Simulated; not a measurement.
# Rb2Se, a composed functional: a self-consistent calculation at fixed positions

Program: an electronic-structure code (development build), plane waves with its own PAW datasets. The cell is a known structure type with other elements put in, then strained and with its atoms displaced. It was generated, and needn't be a real material.

## Input

Lengths are in Å, energies in eV and positions fractional. Keys for the starting density, mixing and convergence are left out.

```yaml
crystal:
  lattice:
    - [0.02758, 3.841507, 4.084787]
    - [3.907791, -0.058942, 4.171308]
    - [3.861006, 3.881243, -0.012157]
  atoms:
    - { symbol: Rb, position: [0.284396, 0.198187, 0.25668] }
    - { symbol: Rb, position: [0.820487, 0.714601, 0.784038] }
    - { symbol: Se, position: [0.953228, 0.039636, 0.998793] }
kpoints:
  mp_grid: { grid: [4, 4, 4], shift: [0.5, 0.0, 0.5] }
magnetization:
  spin_polarized: false
scf:
  occupations: { method: gaussian, width: 0.0122 }
  lower_state_search: "off"
hamiltonian:
  pseudopotentials: { kind: paw }
  xc:
    exchange: { pbe: { weight: 1.0, kappa: 0.714, mu: 0.1054 } }
    correlation: pbesol
basis:
  ecutwfc: 420
```

## Result

- Free energy: -11826.9787 eV per cell, -3942.3262 eV per atom (its zero depends on the PAW datasets)
- Energy extrapolated to zero smearing: -11826.9787 eV per cell
- Valence electrons: 34
- k-points at the start of the run: 32
- Spin: not polarised

Electrons near each atom are the smooth valence density's integral over a sphere (radii in Å: Rb 1.40, Se 1.40). The spheres may overlap, only waves up to 11 Å⁻¹ are summed, and the values aren't ionic charges.

| Atom | Electrons |
|---|---|
| Rb 1 | 7.47 |
| Rb 2 | 7.49 |
| Se 3 | 15.00 |

Long-wave Fourier components of the smooth valence density, as the integral over the cell of the density times exp(-iG·r), in electrons:

| h k l | d, Å | Re | Im |
|---|---|---|---|
| 0 1 0 | 4.645 | 14.0 | -3.24 |
| 0 0 1 | 4.573 | 14.7 | -0.03 |
| 1 1 1 | 4.555 | 10.7 | 1.27 |
| 1 0 0 | 4.516 | 14.4 | 3.52 |
| 1 1 0 | 4.133 | 1.79 | 1.20 |
| 1 0 1 | 3.890 | 2.50 | 8.46 |
| 0 1 1 | 3.870 | 1.62 | -4.58 |
| 0 1 -1 | 2.868 | 17.4 | 0.40 |
| 1 2 1 | 2.851 | 17.7 | -1.35 |
| 1 0 -1 | 2.799 | 17.3 | 1.41 |
| 2 1 1 | 2.798 | 15.9 | 0.05 |
| 1 -1 0 | 2.750 | 14.8 | 1.09 |
| 1 1 2 | 2.737 | 16.7 | -1.49 |
| 1 2 0 | 2.494 | 7.86 | -2.21 |

This state isn't known to be the ground state.
